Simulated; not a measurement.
# W2S4H4Ti2, r2SCAN: a self-consistent calculation at fixed positions

Program: an electronic-structure code (development build), plane waves with its own PAW datasets. The cell is a stack of two films. It was generated, and needn't be a real material.

## Input

Lengths are in Å, energies in eV and positions fractional. Keys for the starting density, mixing and convergence are left out.

```yaml
crystal:
  lattice:
    - [3.205357, -0.022134, -0.012282]
    - [1.583509, 2.804222, -0.005804]
    - [-0.06902, 0.002191, 17.937389]
  atoms:
    - { symbol: W, position: [0.579859, 0.720222, 0.04681] }
    - { symbol: W, position: [0.91087, 0.035882, 0.393914] }
    - { symbol: S, position: [0.541577, 0.692309, 0.310505] }
    - { symbol: S, position: [0.84984, 0.112606, 0.65282] }
    - { symbol: S, position: [0.582529, 0.711844, 0.485817] }
    - { symbol: S, position: [0.905262, 0.98802, 0.140304] }
    - { symbol: H, position: [0.793619, 0.205425, 0.76337] }
    - { symbol: H, position: [0.152823, 0.563587, 0.896273] }
    - { symbol: H, position: [0.455174, 0.892384, 0.836156] }
    - { symbol: H, position: [0.782947, 0.200479, 0.981038] }
    - { symbol: Ti, position: [0.553369, 0.856787, 0.724119] }
    - { symbol: Ti, position: [0.748834, 0.249445, 0.862279] }
kpoints:
  mp_grid: { grid: [6, 6, 1], shift: [0.0, 0.0, 0.0] }
magnetization:
  spin_polarized: false
scf:
  occupations: { method: fermi_dirac, width: 0.0957 }
  lower_state_search: "off"
hamiltonian:
  pseudopotentials: { kind: paw }
  xc: r2scan
basis:
  ecutwfc: 500
```

## Result

- Free energy: -29494.9052 eV per cell, -2457.9088 eV per atom (its zero depends on the PAW datasets)
- Energy extrapolated to zero smearing: -29494.8585 eV per cell
- Valence electrons: 80
- k-points at the start of the run: 20
- Spin: not polarised

Electrons near each atom are the smooth valence density's integral over a sphere (radii in Å: W 1.40, S 1.32, H 0.66, Ti 1.40). The spheres may overlap, only waves up to 11 Å⁻¹ are summed, and the values aren't ionic charges.

| Atom | Electrons |
|---|---|
| W 1 | 12.22 |
| W 2 | 12.58 |
| S 3 | 5.60 |
| S 4 | 5.76 |
| S 5 | 5.42 |
| S 6 | 5.38 |
| H 7 | 0.77 |
| H 8 | 0.70 |
| H 9 | 0.74 |
| H 10 | 0.66 |
| Ti 11 | 11.59 |
| Ti 12 | 11.02 |

Long-wave Fourier components of the smooth valence density, as its integral over the cell times exp(-iG·r), in electrons:

| h k l | d, Å | Re | Im |
|---|---|---|---|
| 0 0 1 | 17.937 | 2.79 | 5.02 |
| 0 0 2 | 8.969 | -0.37 | 9.17 |
| 0 0 3 | 5.979 | 7.76 | -23.3 |
| 0 0 4 | 4.484 | -9.17 | -0.69 |
| 0 0 5 | 3.587 | -6.71 | -9.21 |
| 0 0 6 | 2.990 | 0.73 | -18.1 |
| 0 1 0 | 2.815 | 12.6 | 6.17 |
| 1 0 0 | 2.802 | -7.69 | 21.4 |
| 0 1 1 | 2.781 | -1.25 | 1.16 |
| 0 1 -1 | 2.781 | -10.4 | -1.48 |
| 1 0 -1 | 2.771 | -1.27 | 9.26 |
| 1 1 0 | 2.769 | 9.51 | -9.84 |
| 1 0 1 | 2.765 | -10.1 | -3.65 |
| 1 1 -1 | 2.739 | -2.17 | 0.00 |

This state isn't known to be the ground state.
